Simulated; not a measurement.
# O6HoH6, PBE: a self-consistent calculation at fixed positions

Program: an electronic-structure code (development build), plane waves with its own PAW datasets. The cell is a crystal's, with a point defect. It was generated, and needn't be a real material.

## Input

Lengths are in Å, energies in eV and positions fractional. Keys for the starting density, mixing and convergence are left out.

```yaml
crystal:
  lattice:
    - [6.097077, 0.002649, -0.002376]
    - [-3.046244, 5.273312, 0.004954]
    - [-0.001347, 0.002465, 3.449647]
  atoms:
    - { symbol: O, position: [0.406101, 0.322409, 0.243654] }
    - { symbol: O, position: [0.097702, 0.395195, 0.741066] }
    - { symbol: O, position: [0.686576, 0.091344, 0.239808] }
    - { symbol: O, position: [0.60938, 0.679034, 0.759734] }
    - { symbol: O, position: [0.919432, 0.612159, 0.246783] }
    - { symbol: O, position: [0.314809, 0.912877, 0.751232] }
    - { symbol: Ho, position: [0.675892, 0.337077, 0.752494] }
    - { symbol: H, position: [0.271546, 0.12983, 0.258763] }
    - { symbol: H, position: [0.141883, 0.274479, 0.742008] }
    - { symbol: H, position: [0.863319, 0.14081, 0.250172] }
    - { symbol: H, position: [0.734339, 0.880042, 0.742774] }
    - { symbol: H, position: [0.864865, 0.731417, 0.270458] }
    - { symbol: H, position: [0.123305, 0.859163, 0.767218] }
kpoints:
  mp_grid: { grid: [4, 4, 5], shift: [0.5, 0.0, 0.5] }
magnetization:
  spin_polarized: false
scf:
  occupations: { method: fermi_dirac }
  lower_state_search: "off"
hamiltonian:
  pseudopotentials: { kind: paw }
  xc: pbe
basis:
  ecutwfc: 420
```

## Result

- Free energy: -14811.7435 eV per cell, -1139.3649 eV per atom (its zero depends on the PAW datasets)
- Energy extrapolated to zero smearing: -14811.3850 eV per cell
- Valence electrons: 63
- k-points at the start of the run: 40
- Spin: not polarised

Electrons near each atom are the smooth valence density's integral over a sphere (radii in Å: O 0.95, Ho 1.40, H 0.66). The spheres may overlap, only waves up to 11 Å⁻¹ are summed, and the values aren't ionic charges.

| Atom | Electrons |
|---|---|
| O 1 | 5.66 |
| O 2 | 5.70 |
| O 3 | 5.77 |
| O 4 | 5.54 |
| O 5 | 5.77 |
| O 6 | 5.54 |
| Ho 7 | 18.99 |
| H 8 | 0.89 |
| H 9 | 1.26 |
| H 10 | 1.08 |
| H 11 | 0.83 |
| H 12 | 1.14 |
| H 13 | 0.88 |

Long-wave Fourier components of the smooth valence density, as its integral over the cell times exp(-iG·r), in electrons:

| h k l | d, Å | Re | Im |
|---|---|---|---|
| 1 0 0 | 5.281 | -10.0 | 15.6 |
| 1 -1 0 | 5.277 | -10.6 | -15.2 |
| 0 1 0 | 5.275 | -11.5 | -14.9 |
| 0 0 1 | 3.450 | 0.79 | 14.5 |
| 2 -1 0 | 3.049 | 4.29 | -0.75 |
| 1 1 0 | 3.047 | 3.70 | -0.20 |
| 1 -2 0 | 3.045 | 1.07 | -0.34 |
| 1 -1 -1 | 2.889 | -3.38 | 6.02 |
| 0 1 1 | 2.889 | 3.97 | -6.83 |
| 1 0 1 | 2.888 | -4.49 | -5.21 |
| 1 0 -1 | 2.888 | 3.11 | 6.41 |
| 1 -1 1 | 2.886 | 3.32 | -6.70 |
| 0 1 -1 | 2.885 | -3.74 | 6.80 |
| 2 0 0 | 2.640 | -8.35 | -10.3 |

This state isn't known to be the ground state.
